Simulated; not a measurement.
# Si8La4Li4, r2SCAN: a self-consistent calculation at fixed positions

Program: an electronic-structure code (development build), plane waves with its own PAW datasets. The cell is a known structure type with other elements put in, then strained and with its atoms displaced. It was generated, and needn't be a real material.

## Input

Lengths are in Å, energies in eV and positions fractional. Keys for the starting density, mixing and convergence are left out.

```yaml
crystal:
  lattice:
    - [7.965093, 0.050871, 0.199223]
    - [0.025992, 4.030885, 0.146253]
    - [0.27633, 0.397038, 10.412479]
  atoms:
    - { symbol: Si, position: [0.226473, 0.216707, 0.091772] }
    - { symbol: Si, position: [0.250642, 0.768434, 0.574284] }
    - { symbol: Si, position: [0.743667, 0.305481, 0.419816] }
    - { symbol: Si, position: [0.782113, 0.770184, 0.924837] }
    - { symbol: Si, position: [0.170211, 0.233498, 0.655982] }
    - { symbol: Si, position: [0.344457, 0.739252, 0.199364] }
    - { symbol: Si, position: [0.64969, 0.243761, 0.789506] }
    - { symbol: Si, position: [0.826671, 0.74936, 0.321557] }
    - { symbol: La, position: [0.141284, 0.21097, 0.378047] }
    - { symbol: La, position: [0.367584, 0.670023, 0.867483] }
    - { symbol: La, position: [0.630303, 0.310674, 0.125151] }
    - { symbol: La, position: [0.851393, 0.712656, 0.62729] }
    - { symbol: Li, position: [0.518233, 0.316719, 0.616507] }
    - { symbol: Li, position: [0.981117, 0.772592, 0.113407] }
    - { symbol: Li, position: [0.006124, 0.22107, 0.885157] }
    - { symbol: Li, position: [0.526081, 0.725855, 0.388308] }
kpoints:
  mp_grid: { grid: [3, 5, 2], shift: [0.0, 0.0, 0.5] }
magnetization:
  spin_polarized: false
scf:
  occupations: { method: fermi_dirac, width: 0.1234 }
  lower_state_search: "off"
hamiltonian:
  pseudopotentials: { kind: paw }
  xc: r2scan
basis:
  ecutwfc: 500
```

## Result

- Free energy: -30998.6588 eV per cell, -1937.4162 eV per atom (its zero depends on the PAW datasets)
- Energy extrapolated to zero smearing: -30998.5256 eV per cell
- Valence electrons: 88
- k-points at the start of the run: 15
- Spin: not polarised

Electrons near each atom are the smooth valence density's integral over a sphere (radii in Å: Si 1.40, La 1.40, Li 1.40). The spheres may overlap, only waves up to 11 Å⁻¹ are summed, and the values aren't ionic charges.

| Atom | Electrons |
|---|---|
| Si 1 | 3.33 |
| Si 2 | 3.61 |
| Si 3 | 3.62 |
| Si 4 | 3.25 |
| Si 5 | 3.58 |
| Si 6 | 3.37 |
| Si 7 | 3.37 |
| Si 8 | 3.59 |
| La 9 | 8.30 |
| La 10 | 8.20 |
| La 11 | 8.23 |
| La 12 | 8.27 |
| Li 13 | 3.04 |
| Li 14 | 2.82 |
| Li 15 | 2.72 |
| Li 16 | 2.95 |

Long-wave Fourier components of the smooth valence density, as the integral over the cell of the density times exp(-iG·r), in electrons:

| h k l | d, Å | Re | Im |
|---|---|---|---|
| 0 0 1 | 10.381 | -2.13 | 0.00 |
| 1 0 0 | 7.957 | -0.86 | 1.11 |
| 1 0 1 | 6.476 | -9.54 | -0.28 |
| 1 0 -1 | 6.166 | -8.39 | 0.45 |
| 0 0 2 | 5.191 | -0.89 | -0.92 |
| 1 0 2 | 4.452 | 9.20 | 0.16 |
| 1 0 -2 | 4.250 | -5.22 | -0.43 |
| 0 1 0 | 4.022 | -5.22 | 0.01 |
| 2 0 0 | 3.978 | -6.64 | -1.09 |
| 0 1 1 | 3.848 | -7.29 | -2.07 |
| 2 0 1 | 3.780 | -7.74 | 1.94 |
| 0 1 -1 | 3.661 | 4.56 | 1.91 |
| 2 0 -1 | 3.653 | 12.2 | 1.66 |
| 1 1 0 | 3.604 | 3.36 | -2.64 |

This state isn't known to be the ground state.
